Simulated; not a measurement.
# La2Cd2K2O6, PBE: a self-consistent calculation at fixed positions

Program: an electronic-structure code (development build), plane waves with its own PAW datasets. The cell is disordered. It was generated, and needn't be a real material.

## Input

Lengths are in Å, energies in eV and positions fractional. Keys for the starting density, mixing and convergence are left out.

```yaml
crystal:
  lattice:
    - [6.209642, -0.366076, -1.348234]
    - [-0.071014, 6.245448, -0.549794]
    - [0.095185, 0.180456, 5.982537]
  atoms:
    - { symbol: La, position: [0.363689, 0.020115, 0.415598] }
    - { symbol: La, position: [0.727567, 0.666806, 0.677519] }
    - { symbol: Cd, position: [0.469834, 0.452226, 0.224167] }
    - { symbol: Cd, position: [0.03366, 0.492123, 0.330185] }
    - { symbol: K, position: [0.821111, 0.918067, 0.206903] }
    - { symbol: K, position: [0.96782, 0.183115, 0.734868] }
    - { symbol: O, position: [0.164005, 0.72564, 0.107298] }
    - { symbol: O, position: [0.103981, 0.774041, 0.590833] }
    - { symbol: O, position: [0.326588, 0.016255, 0.908259] }
    - { symbol: O, position: [0.569333, 0.290945, 0.737324] }
    - { symbol: O, position: [0.67155, 0.258465, 0.02439] }
    - { symbol: O, position: [0.21327, 0.51066, 0.927735] }
kpoints:
  mp_grid: { grid: [3, 3, 3], shift: [0.0, 0.5, 0.5] }
magnetization:
  spin_polarized: false
scf:
  occupations: { method: fermi_dirac }
  lower_state_search: "off"
hamiltonian:
  pseudopotentials: { kind: paw }
  xc: pbe
basis:
  ecutwfc: 420
```

## Result

- Free energy: -35480.0279 eV per cell, -2956.6690 eV per atom (its zero depends on the PAW datasets)
- Energy extrapolated to zero smearing: -35479.9128 eV per cell
- Valence electrons: 116
- k-points at the start of the run: 14
- Spin: not polarised

Electrons near each atom are the smooth valence density's integral over a sphere (radii in Å: La 1.40, Cd 1.40, K 1.40, O 0.95). The spheres may overlap, only waves up to 11 Å⁻¹ are summed, and the values aren't ionic charges.

| Atom | Electrons |
|---|---|
| La 1 | 8.14 |
| La 2 | 8.17 |
| Cd 3 | 18.82 |
| Cd 4 | 18.74 |
| K 5 | 7.94 |
| K 6 | 7.93 |
| O 7 | 5.44 |
| O 8 | 5.48 |
| O 9 | 5.33 |
| O 10 | 5.44 |
| O 11 | 5.40 |
| O 12 | 5.38 |

Long-wave Fourier components of the smooth valence density, as its integral over the cell times exp(-iG·r), in electrons:

| h k l | d, Å | Re | Im |
|---|---|---|---|
| 0 1 0 | 6.247 | -23.1 | -3.46 |
| 1 0 0 | 6.227 | 2.26 | -8.62 |
| 0 0 1 | 5.854 | -0.44 | -19.8 |
| 1 0 -1 | 4.771 | -2.68 | -3.46 |
| 1 -1 0 | 4.555 | -6.79 | -10.0 |
| 0 1 -1 | 4.427 | -2.02 | -27.2 |
| 1 1 0 | 4.278 | 4.20 | 17.1 |
| 0 1 1 | 4.131 | 4.18 | 14.8 |
| 1 0 1 | 3.892 | -16.9 | 0.82 |
| 1 1 -1 | 3.807 | -2.20 | 6.66 |
| 1 -1 -1 | 3.777 | -2.64 | 3.28 |
| 1 -1 1 | 3.437 | 7.12 | 2.89 |
| 1 1 1 | 3.184 | 29.1 | 9.53 |
| 0 2 0 | 3.124 | 18.0 | 6.40 |

This state isn't known to be the ground state.
